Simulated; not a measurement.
# YAs, a composed functional: a self-consistent calculation at fixed positions

Program: an electronic-structure code (development build), plane waves with its own PAW datasets. The cell is a known structure type with other elements put in, at an estimated volume. It was generated, and needn't be a real material.

## Input

Lengths are in Å, energies in eV and positions fractional. Keys for the starting density, mixing and convergence are left out.

```yaml
crystal:
  lattice:
    - [0.0, 2.975032, 2.975032]
    - [2.975032, 0.0, 2.975032]
    - [2.975032, 2.975032, 0.0]
  atoms:
    - { symbol: "Y", position: [0.5, 0.5, 0.5] }
    - { symbol: As, position: [0.0, 0.0, 0.0] }
kpoints:
  mp_grid: { grid: [5, 5, 5], shift: [0.0, 0.0, 0.0] }
magnetization:
  spin_polarized: false
scf:
  occupations: { method: fermi_dirac }
  lower_state_search: "off"
hamiltonian:
  pseudopotentials: { kind: paw }
  xc:
    exchange: { pbe: { weight: 1.0, kappa: 0.632, mu: 0.2077 } }
    correlation: lda
basis:
  ecutwfc: 420
```

## Result

- Free energy: -8769.7985 eV per cell, -4384.8992 eV per atom (its zero depends on the PAW datasets)
- Energy extrapolated to zero smearing: -8769.7942 eV per cell
- Valence electrons: 26
- k-points at the start of the run: 10
- Spin: not polarised

Electrons near each atom are the smooth valence density's integral over a sphere (radii in Å: Y 1.40, As 1.40). The spheres may overlap, only waves up to 11 Å⁻¹ are summed, and the values aren't ionic charges.

| Atom | Electrons |
|---|---|
| Y 1 | 8.79 |
| As 2 | 14.28 |

Long-wave Fourier components of the smooth valence density, as its integral over the cell times exp(-iG·r), in electrons:

| h k l | d, Å | Re | Im |
|---|---|---|---|
| 0 0 1 | 3.435 | 5.05 | 0.00 |
| 0 1 0 | 3.435 | 5.05 | 0.00 |
| 1 0 0 | 3.435 | 5.05 | 0.00 |
| 1 1 1 | 3.435 | 5.05 | 0.00 |
| 0 1 1 | 2.975 | 15.3 | 0.00 |
| 1 0 1 | 2.975 | 15.3 | 0.00 |
| 1 1 0 | 2.975 | 15.3 | 0.00 |
| 1 2 1 | 2.104 | 10.6 | 0.00 |
| 2 1 1 | 2.104 | 10.6 | 0.00 |
| 0 1 -1 | 2.104 | 10.6 | 0.00 |
| 1 0 -1 | 2.104 | 10.6 | 0.00 |
| 1 1 2 | 2.104 | 10.6 | 0.00 |
| 1 -1 0 | 2.104 | 10.6 | 0.00 |
| 0 1 2 | 1.794 | 4.02 | 0.00 |

This state isn't known to be the ground state.
